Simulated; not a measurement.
# Zr2Si2O8, PBE: a self-consistent calculation at fixed positions

Program: an electronic-structure code (development build), plane waves with its own PAW datasets. The cell matches entry 9005518 of the Crystallography Open Database, at 1.031 times its volume per atom.

## Input

Lengths are in Å, energies in eV and positions fractional. Keys for the starting density, mixing and convergence are left out.

```yaml
crystal:
  lattice:
    - [-3.335539, 3.335539, 3.019557]
    - [3.335539, -3.335539, 3.019557]
    - [3.335539, 3.335539, -3.019557]
  atoms:
    - { symbol: Zr, position: [0.875, 0.125, 0.75] }
    - { symbol: Zr, position: [0.125, 0.875, 0.25] }
    - { symbol: Si, position: [0.375, 0.625, 0.75] }
    - { symbol: Si, position: [0.625, 0.375, 0.25] }
    - { symbol: O, position: [0.26119, 0.19533, 0.06586] }
    - { symbol: O, position: [0.19533, 0.62947, 0.93414] }
    - { symbol: O, position: [0.62947, 0.19533, 0.43414] }
    - { symbol: O, position: [0.19533, 0.26119, 0.56586] }
    - { symbol: O, position: [0.73881, 0.80467, 0.93414] }
    - { symbol: O, position: [0.80467, 0.73881, 0.43414] }
    - { symbol: O, position: [0.37053, 0.80467, 0.56586] }
    - { symbol: O, position: [0.80467, 0.37053, 0.06586] }
kpoints:
  mp_grid: { grid: [4, 4, 4], shift: [0.5, 0.5, 0.5] }
magnetization:
  spin_polarized: false
scf:
  occupations: { method: fermi_dirac }
  lower_state_search: "off"
hamiltonian:
  pseudopotentials: { kind: paw }
  xc: pbe
basis:
  ecutwfc: 420
```

## Result

- Free energy: -14196.4384 eV per cell, -1183.0365 eV per atom (its zero depends on the PAW datasets)
- Energy extrapolated to zero smearing: -14196.4384 eV per cell
- Valence electrons: 80
- k-points at the start of the run: 11
- Spin: not polarised

Electrons near each atom are the smooth valence density's integral over a sphere (radii in Å: Zr 1.40, Si 1.40, O 0.95). The spheres may overlap, only waves up to 11 Å⁻¹ are summed, and the values aren't ionic charges.

| Atom | Electrons |
|---|---|
| Zr 1 | 10.07 |
| Zr 2 | 10.07 |
| Si 3 | 7.09 |
| Si 4 | 7.09 |
| O 5 | 5.87 |
| O 6 | 5.87 |
| O 7 | 5.87 |
| O 8 | 5.87 |
| O 9 | 5.87 |
| O 10 | 5.87 |
| O 11 | 5.87 |
| O 12 | 5.87 |

Long-wave Fourier components of the smooth valence density, as its integral over the cell times exp(-iG·r), in electrons:

| h k l | d, Å | Re | Im |
|---|---|---|---|
| 1 0 -1 | 4.477 | 7.82 | 0.00 |
| 0 1 0 | 4.477 | 7.82 | 0.00 |
| 0 1 -1 | 4.477 | -7.82 | 0.00 |
| 1 0 0 | 4.477 | 7.82 | 0.00 |
| 1 -1 -1 | 3.336 | 21.5 | 0.00 |
| 1 -1 1 | 3.336 | -21.5 | 0.00 |
| 2 -1 -1 | 2.675 | -3.88 | 0.00 |
| 0 1 1 | 2.675 | -3.88 | 0.00 |
| 0 1 -2 | 2.675 | 3.88 | 0.00 |
| 1 0 1 | 2.675 | 3.88 | 0.00 |
| 1 0 -2 | 2.675 | 3.88 | 0.00 |
| 1 -2 0 | 2.675 | 3.88 | 0.00 |
| 1 -2 1 | 2.675 | 3.88 | 0.00 |
| 2 -1 0 | 2.675 | 3.88 | 0.00 |

This state isn't known to be the ground state.
